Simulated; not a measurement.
# Hg7Ti2, PBE: a self-consistent calculation at fixed positions

Program: an electronic-structure code (development build), plane waves with its own PAW datasets. The cell is a crystal's, with a point defect. It was generated, and needn't be a real material.

## Input

Lengths are in Å, energies in eV and positions fractional. Keys for the starting density, mixing and convergence are left out.

```yaml
crystal:
  lattice:
    - [5.856921, 3.552291, -0.0222]
    - [5.783275, -3.431739, 0.153537]
    - [0.000374, 0.149973, -5.890055]
  atoms:
    - { symbol: Hg, position: [0.269828, 0.005606, 0.609215] }
    - { symbol: Hg, position: [0.005716, 0.733237, 0.936965] }
    - { symbol: Hg, position: [0.763952, 0.020798, 0.392408] }
    - { symbol: Hg, position: [0.991636, 0.241741, 0.115014] }
    - { symbol: Hg, position: [0.493057, 0.299746, 0.927731] }
    - { symbol: Hg, position: [0.741922, 0.530772, 0.587151] }
    - { symbol: Hg, position: [0.511367, 0.730413, 0.059241] }
    - { symbol: Ti, position: [0.320015, 0.665776, 0.728257] }
    - { symbol: Ti, position: [0.650192, 0.356162, 0.238394] }
kpoints:
  mp_grid: { grid: [3, 3, 3], shift: [0.5, 0.5, 0.0] }
magnetization:
  spin_polarized: false
scf:
  occupations: { method: fermi_dirac }
  lower_state_search: "off"
hamiltonian:
  pseudopotentials: { kind: paw }
  xc: pbe
basis:
  ecutwfc: 420
```

## Result

- Free energy: -101684.0941 eV per cell, -11298.2327 eV per atom (its zero depends on the PAW datasets)
- Energy extrapolated to zero smearing: -101683.9568 eV per cell
- Valence electrons: 164
- k-points at the start of the run: 14
- Spin: not polarised

Electrons near each atom are the smooth valence density's integral over a sphere (radii in Å: Hg 1.40, Ti 1.40). The spheres may overlap, only waves up to 11 Å⁻¹ are summed, and the values aren't ionic charges.

| Atom | Electrons |
|---|---|
| Hg 1 | 18.67 |
| Hg 2 | 18.67 |
| Hg 3 | 18.70 |
| Hg 4 | 18.74 |
| Hg 5 | 18.83 |
| Hg 6 | 18.63 |
| Hg 7 | 18.71 |
| Ti 8 | 11.45 |
| Ti 9 | 12.00 |

Long-wave Fourier components of the smooth valence density, as its integral over the cell times exp(-iG·r), in electrons:

| h k l | d, Å | Re | Im |
|---|---|---|---|
| 1 0 0 | 6.040 | -12.0 | 17.5 |
| 0 1 0 | 5.928 | -2.37 | 1.87 |
| 0 0 1 | 5.884 | 18.5 | 5.64 |
| 1 1 0 | 5.819 | 25.2 | -17.5 |
| 1 0 1 | 4.297 | 27.3 | -17.9 |
| 0 1 -1 | 4.283 | 3.74 | 10.9 |
| 1 1 -1 | 4.163 | 7.64 | 19.6 |
| 1 0 -1 | 4.137 | -29.1 | -4.78 |
| 1 1 1 | 4.113 | 2.98 | 9.82 |
| 0 1 1 | 4.077 | -38.6 | -7.42 |
| 1 -1 0 | 3.488 | 0.07 | -13.9 |
| 2 1 0 | 3.421 | -20.9 | 6.54 |
| 1 2 0 | 3.360 | -5.10 | 3.12 |
| 1 -1 1 | 3.070 | 35.9 | 7.53 |

This state isn't known to be the ground state.
